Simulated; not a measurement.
# Ni4ZrAg, HSE06: a self-consistent calculation at fixed positions

Program: an electronic-structure code (development build), plane waves with its own PAW datasets. The cell is a known structure type with other elements put in, at an estimated volume. It was generated, and needn't be a real material.

## Input

Lengths are in Å, energies in eV and positions fractional. Keys for the starting density, mixing and convergence are left out.

```yaml
crystal:
  lattice:
    - [0.0, 3.472995, 3.472995]
    - [3.472995, 0.0, 3.472995]
    - [3.472995, 3.472995, 0.0]
  atoms:
    - { symbol: Ni, position: [0.625, 0.625, 0.625] }
    - { symbol: Ni, position: [0.125, 0.625, 0.625] }
    - { symbol: Ni, position: [0.625, 0.625, 0.125] }
    - { symbol: Ni, position: [0.625, 0.125, 0.625] }
    - { symbol: Zr, position: [0.0, 0.0, 0.0] }
    - { symbol: Ag, position: [0.25, 0.25, 0.25] }
kpoints:
  mp_grid: { grid: [3, 3, 3], shift: [0, 0, 0] }
magnetization:
  spin_polarized: false
scf:
  occupations: { method: cold, width: 0.072 }
hamiltonian:
  pseudopotentials: { kind: paw }
  xc: hse06
basis:
  ecutwfc: 420
```

## Result

The hybrid ran on the mesh above. Its free energy and density were then corrected to a 5×5×5 mesh, by adding the change that a PBE run showed between the two meshes.

- Free energy: -35131.8165 eV per cell, -5855.3027 eV per atom (its zero depends on the PAW datasets)
- Valence electrons: 103
- k-points at the start of the run: 4
- Spin: not polarised

Electrons near each atom are the smooth valence density's integral over a sphere (radii in Å: Ni 1.38, Zr 1.40, Ag 1.40). The spheres may overlap, only waves up to 11 Å⁻¹ are summed, and the values aren't ionic charges.

| Atom | Electrons |
|---|---|
| Ni 1 | 17.93 |
| Ni 2 | 17.93 |
| Ni 3 | 17.93 |
| Ni 4 | 17.93 |
| Zr 5 | 9.70 |
| Ag 6 | 18.07 |

Long-wave Fourier components of the smooth valence density, as its integral over the cell times exp(-iG·r), in electrons:

| h k l | d, Å | Re | Im |
|---|---|---|---|
| 0 0 1 | 4.010 | -13.9 | 6.70 |
| 0 1 0 | 4.010 | -13.9 | 6.70 |
| 1 0 0 | 4.010 | -13.9 | 6.70 |
| 1 1 1 | 4.010 | -13.9 | -6.70 |
| 0 1 1 | 3.473 | -7.15 | 0.00 |
| 1 0 1 | 3.473 | -7.15 | 0.00 |
| 1 1 0 | 3.473 | -7.15 | 0.00 |
| 0 1 -1 | 2.456 | 15.1 | 0.00 |
| 1 0 -1 | 2.456 | 15.1 | 0.00 |
| 1 1 2 | 2.456 | 15.1 | 0.00 |
| 1 2 1 | 2.456 | 15.1 | 0.00 |
| 1 -1 0 | 2.456 | 15.1 | 0.00 |
| 2 1 1 | 2.456 | 15.1 | 0.00 |
| 0 1 2 | 2.094 | 18.8 | 24.3 |

This state isn't known to be the ground state.
